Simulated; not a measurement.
# K2Sn2Sb2, r2SCAN: a self-consistent calculation at fixed positions

Program: an electronic-structure code (development build), plane waves with its own PAW datasets. The cell is strained, with displaced atoms. It was generated, and needn't be a real material. It carries a charge of -1 e.

## Input

Lengths are in Å, energies in eV and positions fractional. Keys for the starting density, mixing and convergence are left out.

```yaml
crystal:
  lattice:
    - [2.290908, 3.753909, -0.011984]
    - [-2.155726, 3.675862, 0.043727]
    - [-0.168299, 0.055365, 12.958403]
  atoms:
    - { symbol: K, position: [0.320719, 0.327122, 0.703114], spin: 0.1667 }
    - { symbol: K, position: [0.670787, 0.677167, 0.193293], spin: 0.1667 }
    - { symbol: Sn, position: [0.009665, 0.99988, 0.002433], spin: 0.1667 }
    - { symbol: Sn, position: [0.018499, 0.006714, 0.499254], spin: 0.1667 }
    - { symbol: Sb, position: [0.387485, 0.318801, 0.385252], spin: 0.1667 }
    - { symbol: Sb, position: [0.663897, 0.688496, 0.895047], spin: 0.1667 }
kpoints:
  mp_grid: { grid: [5, 5, 2], shift: [0.0, 0.5, 0.0] }
magnetization:
  spin_polarized: true
scf:
  occupations: { method: fermi_dirac, width: 0.0238 }
hamiltonian:
  pseudopotentials: { kind: paw }
  xc: r2scan
basis:
  ecutwfc: 500
total_charge: -1.0
```

## Result

- Free energy: -28155.3343 eV per cell, -4692.5557 eV per atom (its zero depends on the PAW datasets)
- Energy extrapolated to zero smearing: -28155.3297 eV per cell
- Valence electrons: 77
- k-points at the start of the run: 26
- Spin: collinear
- Total spin moment of the cell: about 0.1 μB

Electrons near each atom are the smooth valence density's integral over a sphere (radii in Å: K 1.40, Sn 1.40, Sb 1.40). The spheres may overlap, only waves up to 11 Å⁻¹ are summed, and the values aren't ionic charges. The spin moments are the program's own, from other spheres that don't overlap.

| Atom | Electrons | Spin moment, μB |
|---|---|---|
| K 1 | 7.86 | 0.00 |
| K 2 | 7.87 | 0.00 |
| Sn 3 | 12.30 | 0.01 |
| Sn 4 | 12.26 | 0.00 |
| Sb 5 | 13.20 | 0.00 |
| Sb 6 | 13.23 | 0.01 |

Long-wave Fourier components of the smooth valence density, as the integral over the cell of the density times exp(-iG·r), in electrons:

| h k l | d, Å | Re | Im |
|---|---|---|---|
| 0 0 1 | 12.955 | 1.06 | -0.80 |
| 0 0 2 | 6.477 | 17.3 | 16.4 |
| 0 0 3 | 4.318 | 1.14 | -0.61 |
| 1 0 0 | 3.875 | 0.49 | 0.31 |
| 0 1 0 | 3.754 | 5.59 | -0.09 |
| 1 0 -1 | 3.730 | 1.55 | 14.1 |
| 1 1 0 | 3.713 | 3.03 | -0.51 |
| 1 0 1 | 3.694 | 1.46 | 18.0 |
| 0 1 1 | 3.631 | -2.14 | 18.4 |
| 0 1 -1 | 3.580 | 2.29 | 18.0 |
| 1 1 1 | 3.578 | -0.16 | -18.2 |
| 1 1 -1 | 3.561 | -5.42 | -13.5 |
| 1 0 -2 | 3.351 | 21.0 | 9.62 |
| 1 0 2 | 3.300 | 17.9 | -9.23 |

This state isn't known to be the ground state.
